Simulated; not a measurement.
# Eu8Rh2, PBE: a self-consistent calculation at fixed positions

Program: an electronic-structure code (development build), plane waves with its own PAW datasets. The cell is a known structure type with other elements put in, then strained and with its atoms displaced. It was generated, and needn't be a real material.

## Input

Lengths are in Å, energies in eV and positions fractional. Keys for the starting density, mixing and convergence are left out.

```yaml
crystal:
  lattice:
    - [-4.602885, 4.58344, 4.013675]
    - [4.800826, -4.524135, 4.164505]
    - [4.385975, 4.307224, -3.949153]
  atoms:
    - { symbol: Eu, position: [0.287114, 0.959496, 0.335968] }
    - { symbol: Eu, position: [0.674628, 0.839145, 0.182892] }
    - { symbol: Eu, position: [0.61996, 0.951324, 0.713296] }
    - { symbol: Eu, position: [0.699784, 0.516806, 0.81987] }
    - { symbol: Eu, position: [0.499571, 0.320275, 0.191678] }
    - { symbol: Eu, position: [0.073477, 0.780625, 0.68447] }
    - { symbol: Eu, position: [0.132137, 0.290867, 0.798958] }
    - { symbol: Eu, position: [0.098501, 0.404451, 0.327025] }
    - { symbol: Rh, position: [0.973969, 0.994689, 0.999825] }
    - { symbol: Rh, position: [0.76106, 0.235164, 0.496176] }
kpoints:
  mp_grid: { grid: [3, 3, 3], shift: [0.5, 0.0, 0.0] }
magnetization:
  spin_polarized: false
scf:
  occupations: { method: fermi_dirac }
  lower_state_search: "off"
hamiltonian:
  pseudopotentials: { kind: paw }
  xc: pbe
basis:
  ecutwfc: 420
```

## Result

- Free energy: -82886.8004 eV per cell, -8288.6800 eV per atom (its zero depends on the PAW datasets)
- Energy extrapolated to zero smearing: -82883.4748 eV per cell
- Valence electrons: 170
- k-points at the start of the run: 14
- Spin: not polarised

Electrons near each atom are the smooth valence density's integral over a sphere (radii in Å: Eu 1.40, Rh 1.40). The spheres may overlap, only waves up to 11 Å⁻¹ are summed, and the values aren't ionic charges.

| Atom | Electrons |
|---|---|
| Eu 1 | 14.80 |
| Eu 2 | 14.75 |
| Eu 3 | 14.83 |
| Eu 4 | 14.76 |
| Eu 5 | 14.78 |
| Eu 6 | 14.75 |
| Eu 7 | 14.80 |
| Eu 8 | 14.72 |
| Rh 9 | 16.29 |
| Rh 10 | 16.24 |

Long-wave Fourier components of the smooth valence density, as its integral over the cell times exp(-iG·r), in electrons:

| h k l | d, Å | Re | Im |
|---|---|---|---|
| 1 -1 0 | 6.541 | 4.87 | 2.25 |
| 0 1 0 | 6.252 | 18.8 | -14.0 |
| 0 0 1 | 6.231 | -1.64 | 1.98 |
| 1 0 0 | 6.062 | 11.0 | 14.5 |
| 0 1 -1 | 5.965 | 12.3 | 10.8 |
| 1 0 -1 | 5.960 | 13.9 | -12.1 |
| 1 -1 -1 | 4.585 | 43.6 | 0.40 |
| 1 -1 1 | 4.441 | 44.9 | 1.22 |
| 1 1 -1 | 4.085 | -3.64 | -3.55 |
| 1 -2 0 | 3.761 | -12.9 | 4.15 |
| 0 1 1 | 3.662 | -6.67 | 4.02 |
| 1 -2 1 | 3.656 | -5.06 | -7.50 |
| 2 -1 -1 | 3.652 | -13.5 | -7.63 |
| 2 -1 0 | 3.637 | -3.32 | 10.7 |

This state isn't known to be the ground state.
